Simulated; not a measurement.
# Ba3PbO7CsClN3, r2SCAN: a self-consistent calculation at fixed positions

Program: an electronic-structure code (development build), plane waves with its own PAW datasets. The cell is a stack of two films. It was generated, and needn't be a real material.

## Input

Lengths are in Å, energies in eV and positions fractional. Keys for the starting density, mixing and convergence are left out.

```yaml
crystal:
  lattice:
    - [5.442451, -0.208206, 0.038239]
    - [0.208206, -5.724184, -0.270786]
    - [0.078463, 0.555626, 11.557105]
  atoms:
    - { symbol: Ba, position: [0.482177, 0.337147, 0.376082] }
    - { symbol: Ba, position: [0.969858, 0.836817, 0.372519] }
    - { symbol: Ba, position: [0.490919, 0.853938, 0.123307] }
    - { symbol: Pb, position: [0.979921, 0.340394, 0.117263] }
    - { symbol: O, position: [0.486693, 0.840265, 0.370054] }
    - { symbol: Cs, position: [0.250911, 0.587219, 0.798999] }
    - { symbol: Cl, position: [0.760901, 0.079776, 0.552742] }
    - { symbol: "N", position: [0.755193, 0.068556, 0.79546] }
    - { symbol: "N", position: [0.745961, 0.58499, 0.559796] }
    - { symbol: "N", position: [0.242057, 0.08339, 0.556904] }
    - { symbol: O, position: [0.754628, 0.821076, 0.804764] }
    - { symbol: O, position: [0.754919, 0.326614, 0.798693] }
    - { symbol: O, position: [0.494563, 0.594236, 0.559124] }
    - { symbol: O, position: [0.002468, 0.592456, 0.553242] }
    - { symbol: O, position: [0.259905, 0.077907, 0.927544] }
    - { symbol: O, position: [0.254192, 0.095153, 0.687621] }
kpoints:
  mp_grid: { grid: [4, 3, 2], shift: [0.0, 0.5, 0.0] }
magnetization:
  spin_polarized: false
scf:
  occupations: { method: fermi_dirac }
  lower_state_search: "off"
hamiltonian:
  pseudopotentials: { kind: paw }
  xc: r2scan
basis:
  ecutwfc: 500
```

## Result

- Free energy: -41699.5470 eV per cell, -2606.2217 eV per atom (its zero depends on the PAW datasets)
- Energy extrapolated to zero smearing: -41699.2569 eV per cell
- Valence electrons: 117
- k-points at the start of the run: 14
- Spin: not polarised

Electrons near each atom are the smooth valence density's integral over a sphere (radii in Å: Ba 1.40, Pb 1.40, O 0.95, Cs 1.40, Cl 1.28, N 1.02). The spheres may overlap, only waves up to 11 Å⁻¹ are summed, and the values aren't ionic charges.

| Atom | Electrons |
|---|---|
| Ba 1 | 7.40 |
| Ba 2 | 7.47 |
| Ba 3 | 7.31 |
| Pb 4 | 11.93 |
| O 5 | 5.55 |
| Cs 6 | 6.69 |
| Cl 7 | 6.26 |
| N 8 | 4.76 |
| N 9 | 5.17 |
| N 10 | 4.46 |
| O 11 | 5.50 |
| O 12 | 5.43 |
| O 13 | 5.66 |
| O 14 | 5.59 |
| O 15 | 5.33 |
| O 16 | 5.44 |

Long-wave Fourier components of the smooth valence density, as its integral over the cell times exp(-iG·r), in electrons:

| h k l | d, Å | Re | Im |
|---|---|---|---|
| 0 0 1 | 11.516 | -16.3 | 8.99 |
| 0 0 2 | 5.758 | 2.23 | -1.88 |
| 0 1 0 | 5.692 | 5.27 | -0.23 |
| 1 0 0 | 5.431 | -0.88 | 4.11 |
| 0 1 -1 | 5.309 | -0.22 | -12.3 |
| 1 0 1 | 4.949 | 4.74 | -2.94 |
| 0 1 1 | 4.919 | 4.78 | -7.73 |
| 1 0 -1 | 4.876 | 9.03 | -5.59 |
| 0 1 -2 | 4.258 | 4.64 | -7.10 |
| 1 1 0 | 4.087 | -7.92 | -11.9 |
| 1 0 2 | 3.989 | 0.16 | -13.0 |
| 1 1 -1 | 3.919 | -0.31 | -14.1 |
| 1 0 -2 | 3.914 | 2.01 | 6.27 |
| 0 1 2 | 3.867 | -10.2 | 9.21 |

This state isn't known to be the ground state.
